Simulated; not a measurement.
# Pb4Ba11O4, r2SCAN: a self-consistent calculation at fixed positions

Program: an electronic-structure code (development build), plane waves with its own PAW datasets. The cell is a crystal's, with a point defect. It was generated, and needn't be a real material.

## Input

Lengths are in Å, energies in eV and positions fractional. Keys for the starting density, mixing and convergence are left out.

```yaml
crystal:
  lattice:
    - [10.786301, 5.311692, 0.013026]
    - [0.042374, 10.538636, -0.070687]
    - [0.024185, -0.035344, 5.538232]
  atoms:
    - { symbol: Pb, position: [0.248961, 0.095881, 0.512218] }
    - { symbol: Pb, position: [0.271174, 0.582272, 0.472892] }
    - { symbol: Pb, position: [0.740134, 0.365206, 0.486904] }
    - { symbol: Pb, position: [0.761174, 0.910948, 0.476224] }
    - { symbol: Ba, position: [0.269504, 0.392195, 0.971551] }
    - { symbol: Ba, position: [0.752026, 0.141691, 0.999329] }
    - { symbol: Ba, position: [0.73619, 0.620061, 0.992849] }
    - { symbol: Ba, position: [0.997744, 0.253401, 0.968757] }
    - { symbol: Ba, position: [0.997481, 0.786973, 0.972645] }
    - { symbol: Ba, position: [0.507829, 0.008848, 0.020599] }
    - { symbol: Ba, position: [0.538234, 0.471347, 0.024582] }
    - { symbol: Ba, position: [0.985907, 0.004001, 0.47045] }
    - { symbol: Ba, position: [0.983313, 0.489274, 0.544302] }
    - { symbol: Ba, position: [0.50774, 0.245399, 0.504873] }
    - { symbol: Ba, position: [0.518288, 0.75567, 0.461062] }
    - { symbol: O, position: [0.009429, 0.015242, 0.001922] }
    - { symbol: O, position: [0.985005, 0.513699, 0.00549] }
    - { symbol: O, position: [0.501362, 0.260966, 0.969081] }
    - { symbol: O, position: [0.501015, 0.761688, 0.990553] }
kpoints:
  mp_grid: { grid: [2, 2, 3], shift: [0.0, 0.5, 0.5] }
magnetization:
  spin_polarized: false
scf:
  occupations: { method: fermi_dirac }
  lower_state_search: "off"
hamiltonian:
  pseudopotentials: { kind: paw }
  xc: r2scan
basis:
  ecutwfc: 500
```

## Result

- Free energy: -115582.4721 eV per cell, -6083.2880 eV per atom (its zero depends on the PAW datasets)
- Energy extrapolated to zero smearing: -115582.3257 eV per cell
- Valence electrons: 190
- k-points at the start of the run: 6
- Spin: not polarised

Electrons near each atom are the smooth valence density's integral over a sphere (radii in Å: Pb 1.40, Ba 1.40, O 0.95). The spheres may overlap, only waves up to 11 Å⁻¹ are summed, and the values aren't ionic charges.

| Atom | Electrons |
|---|---|
| Pb 1 | 12.04 |
| Pb 2 | 12.10 |
| Pb 3 | 12.22 |
| Pb 4 | 12.18 |
| Ba 5 | 7.43 |
| Ba 6 | 7.46 |
| Ba 7 | 7.44 |
| Ba 8 | 7.44 |
| Ba 9 | 7.40 |
| Ba 10 | 7.40 |
| Ba 11 | 7.46 |
| Ba 12 | 7.42 |
| Ba 13 | 7.39 |
| Ba 14 | 7.44 |
| Ba 15 | 7.38 |
| O 16 | 5.65 |
| O 17 | 5.61 |
| O 18 | 5.71 |
| O 19 | 5.60 |

Long-wave Fourier components of the smooth valence density, as its integral over the cell times exp(-iG·r), in electrons:

| h k l | d, Å | Re | Im |
|---|---|---|---|
| 1 0 0 | 10.764 | -3.12 | 15.4 |
| 1 1 0 | 9.495 | 2.39 | 7.41 |
| 0 1 0 | 9.435 | -3.26 | -13.2 |
| 2 1 0 | 5.954 | 5.75 | 5.96 |
| 1 -1 0 | 5.909 | 6.79 | 4.30 |
| 0 0 1 | 5.538 | -2.41 | -1.29 |
| 2 0 0 | 5.382 | 10.1 | 0.99 |
| 1 2 0 | 5.269 | 0.10 | -7.26 |
| 1 0 1 | 4.942 | 3.15 | 10.5 |
| 1 0 -1 | 4.907 | -2.26 | 1.83 |
| 0 1 -1 | 4.809 | -10.6 | 0.27 |
| 1 1 -1 | 4.800 | -4.66 | 5.66 |
| 1 1 1 | 4.767 | -3.74 | -3.56 |
| 2 2 0 | 4.747 | -12.9 | 12.9 |

This state isn't known to be the ground state.
